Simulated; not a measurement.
# SiCl2O2H4, r2SCAN: a self-consistent calculation at fixed positions

Program: an electronic-structure code (development build), plane waves with its own PAW datasets. The cell is a crystal's, with a point defect. It was generated, and needn't be a real material.

## Input

Lengths are in Å, energies in eV and positions fractional. Keys for the starting density, mixing and convergence are left out.

```yaml
crystal:
  lattice:
    - [3.754246, 4.477249, -0.003167]
    - [3.547207, -4.298324, 0.127863]
    - [0.500722, 0.068997, -3.510079]
  atoms:
    - { symbol: Si, position: [0.999384, 0.00377, 0.007117] }
    - { symbol: Cl, position: [0.246868, 0.238905, 0.452813] }
    - { symbol: Cl, position: [0.76362, 0.75308, 0.543318] }
    - { symbol: O, position: [0.243973, 0.768877, 0.971766] }
    - { symbol: O, position: [0.757205, 0.236988, 0.049212] }
    - { symbol: H, position: [0.400764, 0.770365, 0.851112] }
    - { symbol: H, position: [0.22163, 0.615267, 0.113367] }
    - { symbol: H, position: [0.621655, 0.240442, 0.144884] }
    - { symbol: H, position: [0.799406, 0.389534, 0.865182] }
kpoints:
  mp_grid: { grid: [3, 4, 5], shift: [0.5, 0.0, 0.0] }
magnetization:
  spin_polarized: false
scf:
  occupations: { method: gaussian, width: 0.0128 }
  lower_state_search: "off"
hamiltonian:
  pseudopotentials: { kind: paw }
  xc: r2scan
total_charge: -1
basis:
  ecutwfc: 500
```

## Result

- Free energy: -4001.3055 eV per cell, -444.5895 eV per atom (its zero depends on the PAW datasets)
- Energy extrapolated to zero smearing: -4001.3055 eV per cell
- Valence electrons: 35
- k-points at the start of the run: 31
- Spin: not polarised

Electrons near each atom are the smooth valence density's integral over a sphere (radii in Å: Si 1.40, Cl 1.28, O 0.95, H 0.66). The spheres may overlap, only waves up to 11 Å⁻¹ are summed, and the values aren't ionic charges.

| Atom | Electrons |
|---|---|
| Si 1 | 3.37 |
| Cl 2 | 6.33 |
| Cl 3 | 6.33 |
| O 4 | 6.08 |
| O 5 | 6.15 |
| H 6 | 1.06 |
| H 7 | 1.10 |
| H 8 | 1.49 |
| H 9 | 0.92 |

Long-wave Fourier components of the smooth valence density, as its integral over the cell times exp(-iG·r), in electrons:

| h k l | d, Å | Re | Im |
|---|---|---|---|
| 1 0 0 | 5.705 | 2.97 | 0.04 |
| 0 1 0 | 5.467 | 3.22 | -0.05 |
| 1 -1 0 | 4.382 | -0.04 | -0.60 |
| 1 1 0 | 3.620 | 3.94 | -0.30 |
| 0 0 1 | 3.517 | 4.37 | -0.72 |
| 1 0 1 | 3.165 | 0.79 | -0.14 |
| 0 1 1 | 3.061 | -3.38 | -0.03 |
| 0 1 -1 | 2.864 | 5.27 | 0.19 |
| 2 0 0 | 2.853 | -15.0 | 0.58 |
| 1 0 -1 | 2.848 | 0.46 | -0.14 |
| 1 -1 1 | 2.787 | -14.3 | 0.72 |
| 2 -1 0 | 2.751 | 1.02 | -0.17 |
| 0 2 0 | 2.733 | -14.5 | 0.01 |
| 1 -1 -1 | 2.701 | -14.0 | -0.14 |

This state isn't known to be the ground state.
